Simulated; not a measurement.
# TlAlCl4, a composed functional: a self-consistent calculation at fixed positions

Program: an electronic-structure code (development build), plane waves with its own PAW datasets. The cell is a known structure type with other elements put in, then strained and with its atoms displaced. It was generated, and needn't be a real material.

## Input

Lengths are in Å, energies in eV and positions fractional. Keys for the starting density, mixing and convergence are left out.

```yaml
crystal:
  lattice:
    - [4.435272, 0.002406, 0.000516]
    - [0.002406, 4.357466, -0.052459]
    - [0.000911, -0.092565, 7.775616]
  atoms:
    - { symbol: Tl, position: [0.009164, 0.995489, 0.0015] }
    - { symbol: Al, position: [0.517034, 0.504829, 0.495217] }
    - { symbol: Cl, position: [0.504142, 0.983663, 0.496119] }
    - { symbol: Cl, position: [0.008741, 0.487306, 0.491931] }
    - { symbol: Cl, position: [0.489493, 0.500494, 0.207114] }
    - { symbol: Cl, position: [0.50155, 0.492184, 0.78149] }
kpoints:
  mp_grid: { grid: [3, 3, 1], shift: [0, 0, 0] }
magnetization:
  spin_polarized: false
scf:
  occupations: { method: cold, width: 0.0233 }
hamiltonian:
  pseudopotentials: { kind: paw }
  xc: { exchange: pbe, correlation: pbe, exx: { coeff: 0.081 } }
basis:
  ecutwfc: 420
```

## Result

The hybrid ran on the mesh above. Its free energy and density were then corrected to a 4×4×3 mesh, by adding the change that a PBE run showed between the two meshes.

- Free energy: -16307.8746 eV per cell, -2717.9791 eV per atom (its zero depends on the PAW datasets)
- Valence electrons: 44
- k-points at the start of the run: 5
- Spin: not polarised

Electrons near each atom are the smooth valence density's integral over a sphere (radii in Å: Tl 1.40, Al 1.40, Cl 1.28). The spheres may overlap, only waves up to 11 Å⁻¹ are summed, and the values aren't ionic charges.

| Atom | Electrons |
|---|---|
| Tl 1 | 11.06 |
| Al 2 | 3.00 |
| Cl 3 | 6.45 |
| Cl 4 | 6.42 |
| Cl 5 | 6.28 |
| Cl 6 | 6.28 |

Long-wave Fourier components of the smooth valence density, as its integral over the cell times exp(-iG·r), in electrons:

| h k l | d, Å | Re | Im |
|---|---|---|---|
| 0 0 1 | 7.774 | -0.50 | -0.54 |
| 1 0 0 | 4.435 | -2.23 | -0.83 |
| 0 1 0 | 4.356 | -2.17 | 0.21 |
| 0 0 2 | 3.887 | 10.4 | -0.01 |
| 1 0 1 | 3.853 | 6.90 | -0.80 |
| 1 0 -1 | 3.852 | 7.61 | -0.27 |
| 0 1 -1 | 3.840 | 7.02 | 0.03 |
| 0 1 1 | 3.762 | 7.36 | 0.02 |
| 1 1 0 | 3.110 | 7.58 | -0.33 |
| 1 -1 0 | 3.106 | 7.60 | 0.38 |
| 0 1 -2 | 2.936 | 12.5 | 0.35 |
| 1 0 2 | 2.924 | 12.4 | 0.21 |
| 1 0 -2 | 2.923 | 12.6 | -0.73 |
| 1 1 -1 | 2.904 | 14.6 | 0.09 |

This state isn't known to be the ground state.
